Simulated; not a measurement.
# K2NdAlF6, PBE +U: a self-consistent calculation at fixed positions

Program: an electronic-structure code (development build), plane waves with its own PAW datasets. The cell is a known structure type with other elements put in, then strained and with its atoms displaced. It was generated, and needn't be a real material.

## Input

Lengths are in Å, energies in eV and positions fractional. Keys for the starting density, mixing and convergence are left out.

```yaml
crystal:
  lattice:
    - [0.016851, 3.973675, 3.924071]
    - [4.051075, 0.00123, 3.939692]
    - [4.058295, 3.996516, -0.005991]
  atoms:
    - { symbol: K, position: [0.247217, 0.259936, 0.249517] }
    - { symbol: K, position: [0.75782, 0.736066, 0.764506] }
    - { symbol: Nd, position: [0.505218, 0.495577, 0.498281], spin: 3.0 }
    - { symbol: Al, position: [0.010176, 0.997858, 0.996397] }
    - { symbol: F, position: [0.762229, 0.221576, 0.22912] }
    - { symbol: F, position: [0.221307, 0.771617, 0.227153] }
    - { symbol: F, position: [0.226436, 0.766808, 0.762187] }
    - { symbol: F, position: [0.773108, 0.222686, 0.777952] }
    - { symbol: F, position: [0.223179, 0.229256, 0.781967] }
    - { symbol: F, position: [0.765027, 0.770252, 0.240578] }
kpoints:
  mp_grid: { grid: [4, 4, 4], shift: [0.5, 0.0, 0.5] }
magnetization:
  spin_polarized: true
scf:
  occupations: { method: fermi_dirac, width: 0.0394 }
hamiltonian:
  pseudopotentials: { kind: paw }
  xc: pbe
  hubbard:
    sites: [{ species: Nd, l: f, u_eff: 7.42 }]
    projectors: all-electron-ortho-atomic
basis:
  ecutwfc: 420
```

## Result

- Free energy: -15801.6242 eV per cell, -1580.1624 eV per atom (its zero depends on the PAW datasets)
- Energy extrapolated to zero smearing: -15801.6173 eV per cell
- Valence electrons: 77
- k-points at the start of the run: 32
- Spin: collinear
- Total spin moment of the cell: about 4.3 μB

Electrons near each atom are the smooth valence density's integral over a sphere (radii in Å: K 1.40, Nd 1.40, Al 1.40, F 0.96). The spheres may overlap, only waves up to 11 Å⁻¹ are summed, and the values aren't ionic charges. The spin moments are the program's own, from other spheres that don't overlap.

| Atom | Electrons | Spin moment, μB |
|---|---|---|
| K 1 | 7.93 | 0.02 |
| K 2 | 7.93 | 0.02 |
| Nd 3 | 12.30 | 3.51 |
| Al 4 | 4.66 | 0.00 |
| F 5 | 6.81 | 0.01 |
| F 6 | 6.83 | 0.00 |
| F 7 | 6.81 | 0.01 |
| F 8 | 6.82 | 0.00 |
| F 9 | 6.84 | 0.01 |
| F 10 | 6.83 | 0.00 |

Eigenvalues of the Hubbard occupation matrices (spin up; spin down):

- Nd 3 4f: 0.01 0.01 0.01 0.99 0.99 0.99 1.00; 0.00 0.01 0.01 0.01 0.01 0.01 0.01

Long-wave Fourier components of the smooth valence density, as its integral over the cell times exp(-iG·r), in electrons:

| h k l | d, Å | Re | Im |
|---|---|---|---|
| 0 0 1 | 4.619 | -3.06 | -0.23 |
| 1 1 1 | 4.609 | -3.27 | 0.06 |
| 0 1 0 | 4.608 | -4.27 | -0.17 |
| 1 0 0 | 4.583 | -3.01 | 0.40 |
| 0 1 1 | 4.046 | 10.3 | -0.80 |
| 1 0 1 | 3.984 | 10.5 | 0.84 |
| 1 1 0 | 3.935 | 10.2 | 0.80 |
| 1 1 2 | 2.848 | 6.57 | -3.21 |
| 1 -1 0 | 2.830 | 6.37 | -0.29 |
| 1 2 1 | 2.824 | 6.43 | -0.80 |
| 1 0 -1 | 2.817 | 6.18 | -0.88 |
| 0 1 -1 | 2.807 | 6.33 | -0.35 |
| 2 1 1 | 2.792 | 6.22 | 0.21 |
| 1 2 2 | 2.435 | -5.85 | -0.91 |

This state isn't known to be the ground state. An open f shell has many self-consistent states, and a run often ends in a higher one.
